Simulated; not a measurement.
# C3H5, a composed functional: a self-consistent calculation at fixed positions

Program: an electronic-structure code (development build), plane waves with its own PAW datasets. The system is an isolated atom, molecule or cluster in a periodic box.

## Input

Lengths are in Å, energies in eV and positions fractional. Keys for the starting density, mixing and convergence are left out.

```yaml
crystal:
  lattice:
    - [10.657298, 0.0, 0.0]
    - [0.0, 11.938619, 0.0]
    - [0.0, 0.0, 12.067959]
  atoms:
    - { symbol: C, position: [0.554467884, 0.414212548, 0.482159645], spin: 0.0 }
    - { symbol: C, position: [0.498927523, 0.508982401, 0.465044256], spin: 0.0 }
    - { symbol: C, position: [0.44751157, 0.577479733, 0.562812881], spin: 1.0 }
    - { symbol: H, position: [0.571786662, 0.389949376, 0.568730052], spin: 0.0 }
    - { symbol: H, position: [0.596463237, 0.367964401, 0.422187982], spin: 0.0 }
    - { symbol: H, position: [0.472139431, 0.527323633, 0.377800134], spin: 0.0 }
    - { symbol: H, position: [0.517644185, 0.632035599, 0.587521378], spin: 0.0 }
    - { symbol: H, position: [0.403536763, 0.529448062, 0.622199866], spin: 0.0 }
kpoints:
  mp_grid: { grid: [1, 1, 1], shift: [0.0, 0.0, 0.0] }
magnetization:
  spin_polarized: true
scf:
  occupations: { method: fermi_dirac, width: 0.0172 }
hamiltonian:
  pseudopotentials: { kind: paw }
  xc: { exchange: r2scan, correlation: pbe }
basis:
  ecutwfc: 500
```

## Result

- Free energy: -833.1674 eV per cell, -104.1459 eV per atom (its zero depends on the PAW datasets)
- Energy extrapolated to zero smearing: -833.1674 eV per cell
- Valence electrons: 17
- k-points at the start of the run: 1
- Spin: collinear
- Total spin moment of the cell: about 1.0 μB

Electrons near each atom are the smooth valence density's integral over a sphere (radii in Å: C 1.06, H 0.66). The spheres may overlap, only waves up to 11 Å⁻¹ are summed, and the values aren't ionic charges. The spin moments are the program's own, from other spheres that don't overlap.

| Atom | Electrons | Spin moment, μB |
|---|---|---|
| C 1 | 4.76 | 0.01 |
| C 2 | 4.65 | -0.01 |
| C 3 | 4.35 | 0.16 |
| H 4 | 0.87 | 0.00 |
| H 5 | 0.98 | 0.00 |
| H 6 | 0.85 | 0.01 |
| H 7 | 0.95 | 0.00 |
| H 8 | 0.95 | 0.00 |

Long-wave Fourier components of the smooth valence density, as its integral over the cell times exp(-iG·r), in electrons:

| h k l | d, Å | Re | Im |
|---|---|---|---|
| 0 0 1 | 12.068 | -15.2 | 0.65 |
| 0 1 0 | 11.939 | -14.6 | -0.22 |
| 1 0 0 | 10.657 | -15.4 | 0.35 |
| 0 1 1 | 8.487 | 11.7 | 0.00 |
| 0 1 -1 | 8.487 | 14.3 | 0.83 |
| 1 0 1 | 7.988 | 14.7 | -1.01 |
| 1 0 -1 | 7.988 | 12.9 | 0.01 |
| 1 1 0 | 7.950 | 15.1 | 0.01 |
| 1 -1 0 | 7.950 | 11.3 | -0.13 |
| 1 1 1 | 6.639 | -13.2 | 0.36 |
| 1 1 -1 | 6.639 | -14.0 | -0.42 |
| 1 -1 1 | 6.639 | -12.0 | 0.67 |
| 1 -1 -1 | 6.639 | -8.25 | 0.31 |
| 0 0 2 | 6.034 | 10.7 | -0.91 |

This state isn't known to be the ground state.
